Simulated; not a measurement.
# NdB6, PBE: a self-consistent calculation at fixed positions

Program: an electronic-structure code (development build), plane waves with its own PAW datasets. The cell is a known structure type with other elements put in, then strained and with its atoms displaced. It was generated, and needn't be a real material.

## Input

Lengths are in Å, energies in eV and positions fractional. Keys for the starting density, mixing and convergence are left out.

```yaml
crystal:
  lattice:
    - [4.126868, -0.000401, -0.005772]
    - [-0.000401, 4.144086, 0.001261]
    - [-0.005772, 0.001261, 4.129373]
  atoms:
    - { symbol: Nd, position: [0.002733, 0.001587, 0.003525] }
    - { symbol: B, position: [0.203676, 0.502272, 0.495564] }
    - { symbol: B, position: [0.505071, 0.200292, 0.505337] }
    - { symbol: B, position: [0.792007, 0.503471, 0.497229] }
    - { symbol: B, position: [0.498963, 0.796861, 0.499599] }
    - { symbol: B, position: [0.497745, 0.508428, 0.20034] }
    - { symbol: B, position: [0.500566, 0.500537, 0.801581] }
kpoints:
  mp_grid: { grid: [4, 4, 4], shift: [0.5, 0.0, 0.5] }
magnetization:
  spin_polarized: false
scf:
  occupations: { method: fermi_dirac }
  lower_state_search: "off"
hamiltonian:
  pseudopotentials: { kind: paw }
  xc: pbe
basis:
  ecutwfc: 420
```

## Result

- Free energy: -8268.5008 eV per cell, -1181.2144 eV per atom (its zero depends on the PAW datasets)
- Energy extrapolated to zero smearing: -8268.2133 eV per cell
- Valence electrons: 32
- k-points at the start of the run: 32
- Spin: not polarised

Electrons near each atom are the smooth valence density's integral over a sphere (radii in Å: Nd 1.40, B 1.15). The spheres may overlap, only waves up to 11 Å⁻¹ are summed, and the values aren't ionic charges.

| Atom | Electrons |
|---|---|
| Nd 1 | 11.48 |
| B 2 | 3.60 |
| B 3 | 3.57 |
| B 4 | 3.64 |
| B 5 | 3.67 |
| B 6 | 3.66 |
| B 7 | 3.62 |

Long-wave Fourier components of the smooth valence density, as the integral over the cell of the density times exp(-iG·r), in electrons:

| h k l | d, Å | Re | Im |
|---|---|---|---|
| 0 1 0 | 4.144 | 2.08 | 0.12 |
| 0 0 1 | 4.129 | 2.13 | -0.24 |
| 1 0 0 | 4.127 | 1.98 | -0.11 |
| 0 1 1 | 2.926 | 7.48 | -0.16 |
| 1 -1 0 | 2.925 | 7.44 | 0.05 |
| 0 1 -1 | 2.924 | 7.25 | -0.05 |
| 1 1 0 | 2.924 | 7.51 | -0.24 |
| 1 0 -1 | 2.923 | 7.46 | 0.03 |
| 1 0 1 | 2.915 | 7.35 | -0.36 |
| 1 -1 -1 | 2.389 | 6.30 | 0.09 |
| 1 1 -1 | 2.388 | 6.40 | -0.02 |
| 1 1 1 | 2.385 | 6.26 | -0.23 |
| 1 -1 1 | 2.384 | 6.48 | -0.12 |
| 0 2 0 | 2.072 | 4.96 | -0.21 |

This state isn't known to be the ground state. Spin polarisation was switched off, and a magnetic state may lie much lower.
